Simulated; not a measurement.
# In7Sb7, r2SCAN: a self-consistent calculation at fixed positions

Program: an electronic-structure code (development build), plane waves with its own PAW datasets. The cell is a slab in vacuum. It was generated, and needn't be a real material.

## Input

Lengths are in Å, energies in eV and positions fractional. Keys for the starting density, mixing and convergence are left out.

```yaml
crystal:
  lattice:
    - [5.361847, 0.0, 0.0]
    - [0.066021, -3.149993, 0.0]
    - [0.0, 0.0, 35.1742805]
  atoms:
    - { symbol: In, position: [0.962446, 0.937188, 0.25226531] }
    - { symbol: In, position: [0.990217, 0.064377, 0.32370696] }
    - { symbol: In, position: [0.005384, 0.917041, 0.40820111] }
    - { symbol: In, position: [0.967714, 0.864424, 0.49581945] }
    - { symbol: In, position: [0.983888, 0.777939, 0.60192899] }
    - { symbol: In, position: [0.97023, 0.909381, 0.67733786] }
    - { symbol: In, position: [0.925491, 0.834582, 0.75834616] }
    - { symbol: Sb, position: [0.477195, 0.40068, 0.24165384] }
    - { symbol: Sb, position: [0.468279, 0.21747, 0.34164496] }
    - { symbol: Sb, position: [0.484964, 0.225068, 0.4137766] }
    - { symbol: Sb, position: [0.459147, 0.156334, 0.50176943] }
    - { symbol: Sb, position: [0.468023, 0.199026, 0.5895964] }
    - { symbol: Sb, position: [0.407718, 0.215933, 0.68481744] }
    - { symbol: Sb, position: [0.440502, 0.146479, 0.75090505] }
kpoints:
  mp_grid: { grid: [4, 6, 1], shift: [0.5, 0.0, 0.0] }
magnetization:
  spin_polarized: false
scf:
  occupations: { method: fermi_dirac }
  lower_state_search: "off"
hamiltonian:
  pseudopotentials: { kind: paw }
  xc: r2scan
efield:
  axis: 3
  dipole_correction: true
  amplitude: 0.175
basis:
  ecutwfc: 500
```

## Result

- Free energy: -84770.1973 eV per cell, -6055.0141 eV per atom (its zero depends on the PAW datasets)
- Energy extrapolated to zero smearing: -84770.0852 eV per cell
- Valence electrons: 196
- k-points at the start of the run: 12
- Spin: not polarised

Electrons near each atom are the smooth valence density's integral over a sphere (radii in Å: In 1.40, Sb 1.40). The spheres may overlap, only waves up to 11 Å⁻¹ are summed, and the values aren't ionic charges.

| Atom | Electrons |
|---|---|
| In 1 | 11.51 |
| In 2 | 11.65 |
| In 3 | 11.51 |
| In 4 | 11.46 |
| In 5 | 11.49 |
| In 6 | 11.68 |
| In 7 | 11.48 |
| Sb 8 | 13.00 |
| Sb 9 | 13.27 |
| Sb 10 | 13.30 |
| Sb 11 | 13.08 |
| Sb 12 | 13.04 |
| Sb 13 | 13.50 |
| Sb 14 | 13.42 |

Long-wave Fourier components of the smooth valence density, as its integral over the cell times exp(-iG·r), in electrons:

| h k l | d, Å | Re | Im |
|---|---|---|---|
| 0 0 1 | 35.174 | -98.7 | 1.96 |
| 0 0 2 | 17.587 | -36.8 | 2.59 |
| 0 0 3 | 11.725 | 30.2 | -8.56 |
| 0 0 4 | 8.794 | 25.8 | 6.75 |
| 0 0 5 | 7.035 | -3.91 | 1.47 |
| 0 0 6 | 5.862 | -24.1 | -5.44 |
| 1 0 0 | 5.361 | -9.97 | -9.48 |
| 1 0 1 | 5.300 | 9.18 | 6.82 |
| 1 0 -1 | 5.300 | 2.41 | 6.00 |
| 1 0 2 | 5.128 | -4.28 | 0.22 |
| 1 0 -2 | 5.128 | 0.40 | 1.01 |
| 0 0 7 | 5.025 | -10.5 | -0.49 |
| 1 0 3 | 4.875 | 2.07 | -1.40 |
| 1 0 -3 | 4.875 | 7.33 | -9.22 |

This state isn't known to be the ground state.
